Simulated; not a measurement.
# Co2Cl4, r2SCAN: a self-consistent calculation at fixed positions

Program: an electronic-structure code (development build), plane waves with its own PAW datasets. The cell is a known structure type with other elements put in, at an estimated volume. It was generated, and needn't be a real material.

## Input

Lengths are in Å, energies in eV and positions fractional. Keys for the starting density, mixing and convergence are left out.

```yaml
crystal:
  lattice:
    - [5.69464822, 0.0, 0.0]
    - [0.0, 5.69464822, 0.0]
    - [0.0, 0.0, 3.74338656]
  atoms:
    - { symbol: Co, position: [0.0, 0.0, 0.0], spin: 3.0 }
    - { symbol: Co, position: [0.5, 0.5, 0.5], spin: -3.0 }
    - { symbol: Cl, position: [0.304, 0.304, 0.0] }
    - { symbol: Cl, position: [0.696, 0.696, 0.0] }
    - { symbol: Cl, position: [0.804, 0.196, 0.5] }
    - { symbol: Cl, position: [0.196, 0.804, 0.5] }
kpoints:
  mp_grid: { grid: [3, 3, 5], shift: [0.5, 0.5, 0.0] }
magnetization:
  spin_polarized: true
scf:
  occupations: { method: fermi_dirac }
hamiltonian:
  pseudopotentials: { kind: paw }
  xc: r2scan
basis:
  ecutwfc: 500
```

## Result

- Free energy: -14603.0508 eV per cell, -2433.8418 eV per atom (its zero depends on the PAW datasets)
- Energy extrapolated to zero smearing: -14603.0504 eV per cell
- Valence electrons: 62
- k-points at the start of the run: 12
- Spin: collinear
- Total spin moment of the cell: about 0.0 μB

Electrons near each atom are the smooth valence density's integral over a sphere (radii in Å: Co 1.39, Cl 1.28). The spheres may overlap, only waves up to 11 Å⁻¹ are summed, and the values aren't ionic charges. The spin moments are the program's own, from other spheres that don't overlap.

| Atom | Electrons | Spin moment, μB |
|---|---|---|
| Co 1 | 16.07 | 2.58 |
| Co 2 | 16.07 | -2.58 |
| Cl 3 | 6.29 | -0.03 |
| Cl 4 | 6.29 | -0.03 |
| Cl 5 | 6.29 | 0.03 |
| Cl 6 | 6.29 | 0.03 |

Long-wave Fourier components of the smooth valence density, as its integral over the cell times exp(-iG·r), in electrons:

| h k l | d, Å | Re | Im |
|---|---|---|---|
| 1 1 0 | 4.027 | 29.9 | 0.00 |
| 1 -1 0 | 4.027 | 29.9 | 0.00 |
| 0 1 1 | 3.128 | 20.3 | 0.00 |
| 0 1 -1 | 3.128 | 20.3 | 0.00 |
| 1 0 1 | 3.128 | 20.3 | 0.00 |
| 1 0 -1 | 3.128 | 20.3 | 0.00 |
| 0 2 0 | 2.847 | 14.2 | 0.00 |
| 2 0 0 | 2.847 | 14.2 | 0.00 |
| 1 1 1 | 2.742 | -10.8 | 0.00 |
| 1 1 -1 | 2.742 | -10.8 | 0.00 |
| 1 -1 1 | 2.742 | 10.8 | 0.00 |
| 1 -1 -1 | 2.742 | 10.8 | 0.00 |
| 1 2 0 | 2.547 | 6.33 | 0.00 |
| 1 -2 0 | 2.547 | -6.33 | 0.00 |

This state isn't known to be the ground state.
